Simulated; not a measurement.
# In5AgSe8, LDA: a self-consistent calculation at fixed positions

Program: an electronic-structure code (development build), plane waves with its own PAW datasets. The cell is a slab in vacuum. It was generated, and needn't be a real material.

## Input

Lengths are in Å, energies in eV and positions fractional. Keys for the starting density, mixing and convergence are left out.

```yaml
crystal:
  lattice:
    - [13.344046, 0.0, 0.0]
    - [-0.060763, 5.877059, 0.0]
    - [0.0, 0.0, 21.24150723]
  atoms:
    - { symbol: In, position: [0.207404, 0.503798, 0.4366818] }
    - { symbol: In, position: [0.698941, 0.992186, 0.44420674] }
    - { symbol: In, position: [0.603043, 0.515078, 0.55879789] }
    - { symbol: In, position: [0.093697, 0.003066, 0.56592216] }
    - { symbol: Ag, position: [0.399391, 0.002659, 0.49848395] }
    - { symbol: In, position: [0.899534, 0.491264, 0.50122376] }
    - { symbol: Se, position: [0.92791, 0.23223, 0.59716971] }
    - { symbol: Se, position: [0.757805, 0.77933, 0.53539733] }
    - { symbol: Se, position: [0.040764, 0.756859, 0.46156675] }
    - { symbol: Se, position: [0.864243, 0.226855, 0.40015993] }
    - { symbol: Se, position: [0.429408, 0.706283, 0.59984007] }
    - { symbol: Se, position: [0.246187, 0.259617, 0.54060221] }
    - { symbol: Se, position: [0.545915, 0.278748, 0.45697089] }
    - { symbol: Se, position: [0.368484, 0.727796, 0.40147794] }
kpoints:
  mp_grid: { grid: [2, 3, 1], shift: [0.5, 0.5, 0.0] }
magnetization:
  spin_polarized: false
scf:
  occupations: { method: fermi_dirac }
hamiltonian:
  pseudopotentials: { kind: paw }
  xc: lda
efield:
  axis: 3
  dipole_correction: true
basis:
  ecutwfc: 420
```

## Result

- Free energy: -77808.0408 eV per cell, -5557.7172 eV per atom (its zero depends on the PAW datasets)
- Energy extrapolated to zero smearing: -77807.9424 eV per cell
- Valence electrons: 212
- k-points at the start of the run: 3
- Spin: not polarised

Electrons near each atom are the smooth valence density's integral over a sphere (radii in Å: In 1.40, Ag 1.40, Se 1.40). The spheres may overlap, only waves up to 11 Å⁻¹ are summed, and the values aren't ionic charges.

| Atom | Electrons |
|---|---|
| In 1 | 11.35 |
| In 2 | 11.42 |
| In 3 | 11.36 |
| In 4 | 11.37 |
| Ag 5 | 17.96 |
| In 6 | 11.51 |
| Se 7 | 14.90 |
| Se 8 | 15.04 |
| Se 9 | 14.92 |
| Se 10 | 14.83 |
| Se 11 | 14.73 |
| Se 12 | 14.90 |
| Se 13 | 14.86 |
| Se 14 | 14.80 |

Long-wave Fourier components of the smooth valence density, as its integral over the cell times exp(-iG·r), in electrons:

| h k l | d, Å | Re | Im |
|---|---|---|---|
| 0 0 1 | 21.241 | -192 | -0.31 |
| 1 0 0 | 13.343 | -4.24 | -2.35 |
| 1 0 1 | 11.299 | 4.54 | 3.43 |
| 1 0 -1 | 11.299 | 3.88 | 0.70 |
| 0 0 2 | 10.621 | 140 | 0.56 |
| 1 0 2 | 8.310 | -4.60 | -3.95 |
| 1 0 -2 | 8.310 | -3.72 | 1.33 |
| 0 0 3 | 7.080 | -74.1 | -0.76 |
| 2 0 0 | 6.672 | 8.49 | 31.7 |
| 2 0 1 | 6.365 | -3.00 | -15.7 |
| 2 0 -1 | 6.365 | -9.71 | -33.5 |
| 1 0 3 | 6.255 | 4.43 | 4.02 |
| 1 0 -3 | 6.255 | 3.93 | -3.27 |
| 0 1 0 | 5.877 | 3.56 | 0.14 |

This state isn't known to be the ground state.
